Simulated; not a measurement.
# Au2CaSrSb2, r2SCAN: a self-consistent calculation at fixed positions

Program: an electronic-structure code (development build), plane waves with its own PAW datasets. The cell is a crystal's, with a point defect. It was generated, and needn't be a real material.

## Input

Lengths are in Å, energies in eV and positions fractional. Keys for the starting density, mixing and convergence are left out.

```yaml
crystal:
  lattice:
    - [2.350646, 4.097119, -0.001258]
    - [-2.40816, 4.130325, -0.062802]
    - [0.104076, -0.062544, 7.331191]
  atoms:
    - { symbol: Au, position: [0.25688, 0.425912, 0.227147] }
    - { symbol: Au, position: [0.674683, 0.639302, 0.760946] }
    - { symbol: Ca, position: [0.995223, 0.966048, 0.974445] }
    - { symbol: Sr, position: [0.96784, 0.054066, 0.538795] }
    - { symbol: Sb, position: [0.270068, 0.397711, 0.796365] }
    - { symbol: Sb, position: [0.674672, 0.646478, 0.271742] }
kpoints:
  mp_grid: { grid: [5, 4, 3], shift: [0.5, 0.5, 0.0] }
magnetization:
  spin_polarized: false
scf:
  occupations: { method: fermi_dirac }
  lower_state_search: "off"
hamiltonian:
  pseudopotentials: { kind: paw }
  xc: r2scan
basis:
  ecutwfc: 500
```

## Result

- Free energy: -44705.2821 eV per cell, -7450.8804 eV per atom (its zero depends on the PAW datasets)
- Energy extrapolated to zero smearing: -44705.2763 eV per cell
- Valence electrons: 88
- k-points at the start of the run: 30
- Spin: not polarised

Electrons near each atom are the smooth valence density's integral over a sphere (radii in Å: Au 1.40, Ca 1.40, Sr 1.40, Sb 1.40). The spheres may overlap, only waves up to 11 Å⁻¹ are summed, and the values aren't ionic charges.

| Atom | Electrons |
|---|---|
| Au 1 | 18.03 |
| Au 2 | 18.07 |
| Ca 3 | 8.58 |
| Sr 4 | 8.11 |
| Sb 5 | 13.47 |
| Sb 6 | 13.34 |

Long-wave Fourier components of the smooth valence density, as its integral over the cell times exp(-iG·r), in electrons:

| h k l | d, Å | Re | Im |
|---|---|---|---|
| 0 0 1 | 7.329 | 6.15 | 3.06 |
| 0 1 0 | 4.143 | -25.4 | 6.28 |
| 1 1 0 | 4.113 | -9.04 | 0.36 |
| 1 0 0 | 4.094 | -0.67 | -1.28 |
| 0 0 2 | 3.664 | -33.8 | 5.85 |
| 0 1 -1 | 3.656 | -0.66 | -3.74 |
| 1 1 -1 | 3.611 | -8.08 | 4.97 |
| 1 0 1 | 3.598 | -6.06 | -6.01 |
| 1 1 1 | 3.562 | 5.62 | 9.05 |
| 0 1 1 | 3.559 | -4.85 | 3.96 |
| 1 0 -1 | 3.551 | 7.64 | -6.32 |
| 0 1 -2 | 2.789 | 37.7 | -2.43 |
| 1 1 -2 | 2.758 | 22.2 | 5.09 |
| 1 0 2 | 2.751 | 16.7 | -0.90 |

This state isn't known to be the ground state.
